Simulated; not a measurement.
# Bi2Cl3Cu2S2, PBE +U: a self-consistent calculation at fixed positions

Program: an electronic-structure code (development build), plane waves with its own PAW datasets. The cell is a crystal's, with a point defect. It was generated, and needn't be a real material.

## Input

Lengths are in Å, energies in eV and positions fractional. Keys for the starting density, mixing and convergence are left out.

```yaml
crystal:
  lattice:
    - [4.07123, -0.044496, 0.005589]
    - [2.107287, -6.505624, 0.030276]
    - [-0.012106, 0.036956, -8.631462]
  atoms:
    - { symbol: Bi, position: [0.304761, 0.401703, 0.756769] }
    - { symbol: Bi, position: [0.722665, 0.601858, 0.24923] }
    - { symbol: Cl, position: [0.341504, 0.290037, 0.443404] }
    - { symbol: Cl, position: [0.662715, 0.703691, 0.93807] }
    - { symbol: Cl, position: [0.637938, 0.71013, 0.573893] }
    - { symbol: Cu, position: [0.011296, 0.995801, 0.49591], spin: 1.0 }
    - { symbol: Cu, position: [0.013642, 0.987254, 0.983792], spin: 1.0 }
    - { symbol: S, position: [0.924089, 0.119227, 0.750973] }
    - { symbol: S, position: [0.049157, 0.887525, 0.236547] }
kpoints:
  mp_grid: { grid: [5, 3, 2], shift: [0.0, 0.5, 0.0] }
magnetization:
  spin_polarized: true
scf:
  occupations: { method: fermi_dirac }
  lower_state_search: "off"
hamiltonian:
  pseudopotentials: { kind: paw }
  xc: pbe
  hubbard:
    projectors: all-electron-ortho-atomic
    sites: [{ species: Cu, l: d, u_eff: 2.09 }]
total_charge: -1
basis:
  ecutwfc: 420
```

## Result

- Free energy: -43081.3880 eV per cell, -4786.8209 eV per atom (its zero depends on the PAW datasets)
- Energy extrapolated to zero smearing: -43081.3213 eV per cell
- Valence electrons: 102
- k-points at the start of the run: 16
- Spin: collinear, with every site's spin moment under 0.01 μB

Electrons near each atom are the smooth valence density's integral over a sphere (radii in Å: Bi 1.40, Cl 1.28, Cu 1.40, S 1.32). The spheres may overlap, only waves up to 11 Å⁻¹ are summed, and the values aren't ionic charges.

| Atom | Electrons |
|---|---|
| Bi 1 | 12.68 |
| Bi 2 | 12.65 |
| Cl 3 | 6.20 |
| Cl 4 | 6.21 |
| Cl 5 | 6.20 |
| Cu 6 | 18.36 |
| Cu 7 | 18.52 |
| S 8 | 5.42 |
| S 9 | 5.37 |

Long-wave Fourier components of the smooth valence density, as its integral over the cell times exp(-iG·r), in electrons:

| h k l | d, Å | Re | Im |
|---|---|---|---|
| 0 0 1 | 8.631 | -4.81 | 4.47 |
| 0 1 0 | 6.482 | 17.8 | 7.71 |
| 0 1 -1 | 5.204 | -12.5 | 5.73 |
| 0 1 1 | 5.162 | 14.0 | 6.27 |
| 0 0 2 | 4.316 | 14.1 | 7.11 |
| 1 1 0 | 3.908 | 22.9 | -3.44 |
| 1 0 0 | 3.859 | 25.7 | 2.00 |
| 0 1 -2 | 3.606 | 34.5 | 1.54 |
| 0 1 2 | 3.578 | 42.2 | 6.16 |
| 1 1 -1 | 3.567 | 13.3 | -3.53 |
| 1 1 1 | 3.553 | -8.57 | 0.10 |
| 1 0 1 | 3.523 | 13.7 | 1.37 |
| 1 0 -1 | 3.523 | -8.39 | 4.96 |
| 0 2 0 | 3.241 | 25.7 | 0.97 |

This state isn't known to be the ground state.
